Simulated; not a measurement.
# Br2Yb2O2, PBE +U with spin-orbit coupling: a self-consistent calculation at fixed positions

Program: an electronic-structure code (development build), plane waves with its own PAW datasets. The cell is strained, with displaced atoms. It was generated, and needn't be a real material.

## Input

Lengths are in Å, energies in eV and positions fractional. Keys for the starting density, mixing and convergence are left out.

```yaml
crystal:
  lattice:
    - [3.872534, 0.064177, 0.058632]
    - [0.064177, 3.803792, -0.058994]
    - [0.128722, -0.129517, 8.302169]
  atoms:
    - { symbol: Br, position: [0.980982, 0.515134, 0.663421] }
    - { symbol: Br, position: [0.515517, 0.011435, 0.337214] }
    - { symbol: Yb, position: [0.0055, 0.514095, 0.138922], spin: 1, spin_axis: [0.0155, -0.0156, 0.99976] }
    - { symbol: Yb, position: [0.499353, 0.995526, 0.861083], spin: 1, spin_axis: [0.0155, -0.0156, 0.99976] }
    - { symbol: O, position: [0.997484, 0.998746, 0.992948] }
    - { symbol: O, position: [0.519602, 0.502967, 0.005248] }
kpoints:
  mp_grid: { grid: [5, 5, 2], shift: [0.5, 0.0, 0.0] }
magnetization:
  noncollinear: true
  spin_orbit: true
scf:
  occupations: { method: fermi_dirac, width: 0.0114 }
hamiltonian:
  pseudopotentials: { kind: paw_fr }
  xc: pbe
  hubbard:
    projectors: all-electron-ortho-atomic
    sites: [{ species: Yb, l: f, u_eff: 5.35 }]
basis:
  ecutwfc: 420
```

## Result

- Free energy: -34333.0163 eV per cell, -5722.1694 eV per atom (its zero depends on the PAW datasets)
- Energy extrapolated to zero smearing: -34333.0163 eV per cell
- Valence electrons: 74
- k-points at the start of the run: 50
- Spin: spinor wavefunctions
- Total spin moment of the cell: about (0.0, 0.0, -0.1) μB

Electrons near each atom are the smooth valence density's integral over a sphere (radii in Å: Br 1.40, Yb 1.40, O 0.95). The spheres may overlap, only waves up to 11 Å⁻¹ are summed, and the values aren't ionic charges. The spin moments are the program's own, under a smooth weight round each atom that overlaps its neighbours', so an atom can show some of a neighbour's spin and they needn't add up to the total.

| Atom | Electrons | Spin moment (x, y, z), μB |
|---|---|---|
| Br 1 | 6.10 | 0.00, 0.00, 0.00 |
| Br 2 | 6.10 | 0.00, 0.00, 0.00 |
| Yb 3 | 21.94 | 0.12, 0.03, -0.05 |
| Yb 4 | 21.96 | -0.11, -0.01, -0.06 |
| O 5 | 5.75 | 0.00, 0.00, 0.00 |
| O 6 | 5.75 | 0.00, 0.00, -0.01 |

Eigenvalues of the Hubbard occupation matrices (spin and orbital together):

- Yb 3 4f: 0.03 1.00 1.00 1.00 1.00 1.00 1.00 1.00 1.00 1.00 1.00 1.00 1.00 1.00
- Yb 4 4f: 0.03 1.00 1.00 1.00 1.00 1.00 1.00 1.00 1.00 1.00 1.00 1.00 1.00 1.00

Long-wave Fourier components of the smooth valence density, as the integral over the cell of the density times exp(-iG·r), in electrons:

| h k l | d, Å | Re | Im |
|---|---|---|---|
| 0 0 1 | 8.296 | 33.9 | 0.08 |
| 0 0 2 | 4.148 | -0.01 | 0.14 |
| 1 0 0 | 3.869 | 0.02 | 0.94 |
| 0 1 0 | 3.801 | 0.07 | 2.39 |
| 1 0 1 | 3.550 | -0.43 | -20.5 |
| 0 1 -1 | 3.498 | -0.25 | -19.5 |
| 1 0 -1 | 3.465 | 0.51 | 20.0 |
| 0 1 1 | 3.414 | 0.31 | 22.2 |
| 1 0 2 | 2.875 | -0.39 | -34.8 |
| 0 1 -2 | 2.848 | -1.32 | -36.5 |
| 1 0 -2 | 2.786 | 0.40 | 34.7 |
| 0 0 3 | 2.765 | -13.5 | 0.12 |
| 1 1 0 | 2.759 | -26.8 | 1.23 |
| 0 1 2 | 2.759 | 1.27 | 35.0 |

This state isn't known to be the ground state.
